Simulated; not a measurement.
# Si2OK2Te2, r2SCANh: a self-consistent calculation at fixed positions

Program: an electronic-structure code (development build), plane waves with its own PAW datasets. The cell is a known structure type with other elements put in, at an estimated volume. It was generated, and needn't be a real material.

## Input

Lengths are in Å, energies in eV and positions fractional. Keys for the starting density, mixing and convergence are left out.

```yaml
crystal:
  lattice:
    - [2.859049, 4.952014, 0.0]
    - [-2.859049, 4.952014, 0.0]
    - [0.0, 0.0, 7.708767]
  atoms:
    - { symbol: Si, position: [0.0, 0.0, 0.28] }
    - { symbol: Si, position: [0.0, 0.0, 0.72] }
    - { symbol: O, position: [0.0, 0.0, 0.5] }
    - { symbol: K, position: [0.3333, 0.3334, 0.5] }
    - { symbol: K, position: [0.6667, 0.6666, 0.5] }
    - { symbol: Te, position: [0.3333, 0.3334, 0.0] }
    - { symbol: Te, position: [0.6667, 0.6666, 0.0] }
kpoints:
  mp_grid: { grid: [2, 2, 2], shift: [0, 0, 0] }
magnetization:
  spin_polarized: false
scf:
  occupations: { method: fermi_dirac, width: 0.0587 }
hamiltonian:
  pseudopotentials: { kind: paw }
  xc: r2scanh
basis:
  ecutwfc: 500
```

## Result

The hybrid ran on the mesh above. Its free energy and density were then corrected to a 4×4×3 mesh, by adding the change that an r2SCAN run showed between the two meshes.

- Free energy: -18918.1736 eV per cell, -2702.5962 eV per atom (its zero depends on the PAW datasets)
- Valence electrons: 64
- k-points at the start of the run: 6
- Spin: not polarised

Electrons near each atom are the smooth valence density's integral over a sphere (radii in Å: Si 1.40, O 0.95, K 1.40, Te 1.40). The spheres may overlap, only waves up to 11 Å⁻¹ are summed, and the values aren't ionic charges.

| Atom | Electrons |
|---|---|
| Si 1 | 3.56 |
| Si 2 | 3.56 |
| O 3 | 5.86 |
| K 4 | 7.81 |
| K 5 | 7.81 |
| Te 6 | 13.87 |
| Te 7 | 13.87 |

Long-wave Fourier components of the smooth valence density, as its integral over the cell times exp(-iG·r), in electrons:

| h k l | d, Å | Re | Im |
|---|---|---|---|
| 0 0 1 | 7.709 | 6.63 | 0.00 |
| 0 1 0 | 4.952 | -9.48 | 0.00 |
| 1 0 0 | 4.952 | -9.45 | 0.00 |
| 1 1 0 | 4.952 | -9.45 | 0.00 |
| 0 1 1 | 4.166 | -11.4 | 0.00 |
| 0 1 -1 | 4.166 | -11.4 | 0.00 |
| 1 0 1 | 4.166 | -11.4 | 0.00 |
| 1 0 -1 | 4.166 | -11.4 | 0.00 |
| 1 1 1 | 4.166 | -11.4 | 0.00 |
| 1 1 -1 | 4.166 | -11.4 | 0.00 |
| 0 0 2 | 3.854 | 35.6 | 0.00 |
| 0 1 2 | 3.042 | -11.9 | 0.00 |
| 0 1 -2 | 3.042 | -11.9 | 0.00 |
| 1 0 2 | 3.042 | -11.9 | 0.00 |

This state isn't known to be the ground state.
